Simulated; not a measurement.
# Be9Sb2K3, r2SCAN: a self-consistent calculation at fixed positions

Program: an electronic-structure code (development build), plane waves with its own PAW datasets. The cell is a known structure type with other elements put in, at an estimated volume. It was generated, and needn't be a real material.

## Input

Lengths are in Å, energies in eV and positions fractional. Keys for the starting density, mixing and convergence are left out.

```yaml
crystal:
  lattice:
    - [6.344024, 0.0, 0.0]
    - [-3.172012, 5.49409, 0.0]
    - [0.0, 0.0, 7.765616]
  atoms:
    - { symbol: Be, position: [0.5, 0.5, 0.0] }
    - { symbol: Be, position: [0.5, 0.0, 0.0] }
    - { symbol: Be, position: [0.0, 0.5, 0.0] }
    - { symbol: Sb, position: [0.6667, 0.3333, 0.185] }
    - { symbol: Sb, position: [0.3333, 0.6667, 0.815] }
    - { symbol: K, position: [0.6667, 0.3333, 0.672] }
    - { symbol: K, position: [0.3333, 0.6667, 0.328] }
    - { symbol: K, position: [0.0, 0.0, 0.0] }
    - { symbol: Be, position: [0.178, 0.822, 0.658] }
    - { symbol: Be, position: [0.178, 0.356, 0.658] }
    - { symbol: Be, position: [0.644, 0.822, 0.658] }
    - { symbol: Be, position: [0.822, 0.178, 0.342] }
    - { symbol: Be, position: [0.356, 0.178, 0.342] }
    - { symbol: Be, position: [0.822, 0.644, 0.342] }
kpoints:
  mp_grid: { grid: [4, 4, 3], shift: [0.0, 0.0, 0.5] }
magnetization:
  spin_polarized: false
scf:
  occupations: { method: fermi_dirac }
  lower_state_search: "off"
hamiltonian:
  pseudopotentials: { kind: paw }
  xc: r2scan
basis:
  ecutwfc: 500
```

## Result

- Free energy: -18444.2503 eV per cell, -1317.4464 eV per atom (its zero depends on the PAW datasets)
- Energy extrapolated to zero smearing: -18444.1278 eV per cell
- Valence electrons: 75
- k-points at the start of the run: 17
- Spin: not polarised

Electrons near each atom are the smooth valence density's integral over a sphere (radii in Å: Be 1.31, Sb 1.40, K 1.40). The spheres may overlap, only waves up to 11 Å⁻¹ are summed, and the values aren't ionic charges.

| Atom | Electrons |
|---|---|
| Be 1 | 1.71 |
| Be 2 | 1.72 |
| Be 3 | 1.72 |
| Sb 4 | 13.81 |
| Sb 5 | 13.81 |
| K 6 | 7.96 |
| K 7 | 7.96 |
| K 8 | 7.92 |
| Be 9 | 1.67 |
| Be 10 | 1.67 |
| Be 11 | 1.67 |
| Be 12 | 1.67 |
| Be 13 | 1.67 |
| Be 14 | 1.67 |

Long-wave Fourier components of the smooth valence density, as its integral over the cell times exp(-iG·r), in electrons:

| h k l | d, Å | Re | Im |
|---|---|---|---|
| 0 0 1 | 7.766 | 10.7 | 0.00 |
| 0 1 0 | 5.494 | -13.0 | 0.00 |
| 1 0 0 | 5.494 | -13.0 | 0.00 |
| 1 -1 0 | 5.494 | -13.0 | 0.00 |
| 0 1 1 | 4.485 | -6.14 | 0.00 |
| 0 1 -1 | 4.485 | 13.7 | 0.00 |
| 1 0 1 | 4.485 | 13.7 | 0.00 |
| 1 0 -1 | 4.485 | -6.14 | 0.00 |
| 1 -1 1 | 4.485 | -6.14 | 0.00 |
| 1 -1 -1 | 4.485 | 13.7 | 0.00 |
| 0 0 2 | 3.883 | -14.6 | 0.00 |
| 1 1 0 | 3.172 | 32.9 | 0.00 |
| 1 -2 0 | 3.172 | 32.9 | 0.00 |
| 2 -1 0 | 3.172 | 32.9 | 0.00 |

This state isn't known to be the ground state.
